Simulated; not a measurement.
# Zn6Nd2Ge3, r2SCAN: a self-consistent calculation at fixed positions

Program: an electronic-structure code (development build), plane waves with its own PAW datasets. The cell is a slab in vacuum. It was generated, and needn't be a real material.

## Input

Lengths are in Å, energies in eV and positions fractional. Keys for the starting density, mixing and convergence are left out.

```yaml
crystal:
  lattice:
    - [4.02223, 0.0, 0.0]
    - [0.583615, 7.836754, 0.0]
    - [0.0, 0.0, 22.07035128]
  atoms:
    - { symbol: Zn, position: [0.021082, 0.940964, 0.50177276] }
    - { symbol: Zn, position: [0.015824, 0.654665, 0.44396311] }
    - { symbol: Zn, position: [0.032541, 0.648071, 0.56020838] }
    - { symbol: Nd, position: [0.013868, 0.24915, 0.40151547] }
    - { symbol: Nd, position: [0.036328, 0.250615, 0.59966511] }
    - { symbol: Ge, position: [0.515898, 0.128652, 0.50000221] }
    - { symbol: Ge, position: [0.494285, 0.557418, 0.38513207] }
    - { symbol: Ge, position: [0.532006, 0.554601, 0.61486793] }
    - { symbol: Zn, position: [0.519828, 0.4614, 0.50105266] }
    - { symbol: Zn, position: [0.531104, 0.889267, 0.58911573] }
    - { symbol: Zn, position: [0.503411, 0.890211, 0.41457128] }
kpoints:
  mp_grid: { grid: [5, 3, 1], shift: [0.5, 0.0, 0.0] }
magnetization:
  spin_polarized: false
scf:
  occupations: { method: fermi_dirac, width: 0.037 }
  lower_state_search: standard
hamiltonian:
  pseudopotentials: { kind: paw }
  xc: r2scan
efield:
  axis: 3
  dipole_correction: true
basis:
  ecutwfc: 500
```

## Result

- Free energy: -47547.5300 eV per cell, -4322.5027 eV per atom (its zero depends on the PAW datasets)
- Energy extrapolated to zero smearing: -47547.4391 eV per cell
- Valence electrons: 142
- k-points at the start of the run: 8
- Spin: not polarised

Electrons near each atom are the smooth valence density's integral over a sphere (radii in Å: Zn 1.40, Nd 1.40, Ge 1.40). The spheres may overlap, only waves up to 11 Å⁻¹ are summed, and the values aren't ionic charges.

| Atom | Electrons |
|---|---|
| Zn 1 | 11.44 |
| Zn 2 | 11.41 |
| Zn 3 | 11.45 |
| Nd 4 | 11.49 |
| Nd 5 | 11.49 |
| Ge 6 | 13.14 |
| Ge 7 | 12.92 |
| Ge 8 | 12.99 |
| Zn 9 | 11.29 |
| Zn 10 | 11.07 |
| Zn 11 | 11.10 |

Long-wave Fourier components of the smooth valence density, as its integral over the cell times exp(-iG·r), in electrons:

| h k l | d, Å | Re | Im |
|---|---|---|---|
| 0 0 1 | 22.070 | -123 | 0.82 |
| 0 0 2 | 11.035 | 76.6 | -1.18 |
| 0 1 0 | 7.837 | -11.9 | 9.57 |
| 0 1 1 | 7.385 | 7.19 | -8.67 |
| 0 1 -1 | 7.385 | 7.40 | -8.25 |
| 0 0 3 | 7.357 | -22.5 | 0.86 |
| 0 1 2 | 6.389 | 3.81 | 5.70 |
| 0 1 -2 | 6.389 | 3.52 | 4.82 |
| 0 0 4 | 5.518 | -17.5 | -0.05 |
| 0 1 3 | 5.364 | -14.4 | -1.01 |
| 0 1 -3 | 5.364 | -14.2 | 0.28 |
| 0 1 4 | 4.512 | 18.5 | -4.74 |
| 0 1 -4 | 4.512 | 18.8 | -6.27 |
| 0 0 5 | 4.414 | 31.7 | -0.87 |

This state isn't known to be the ground state.
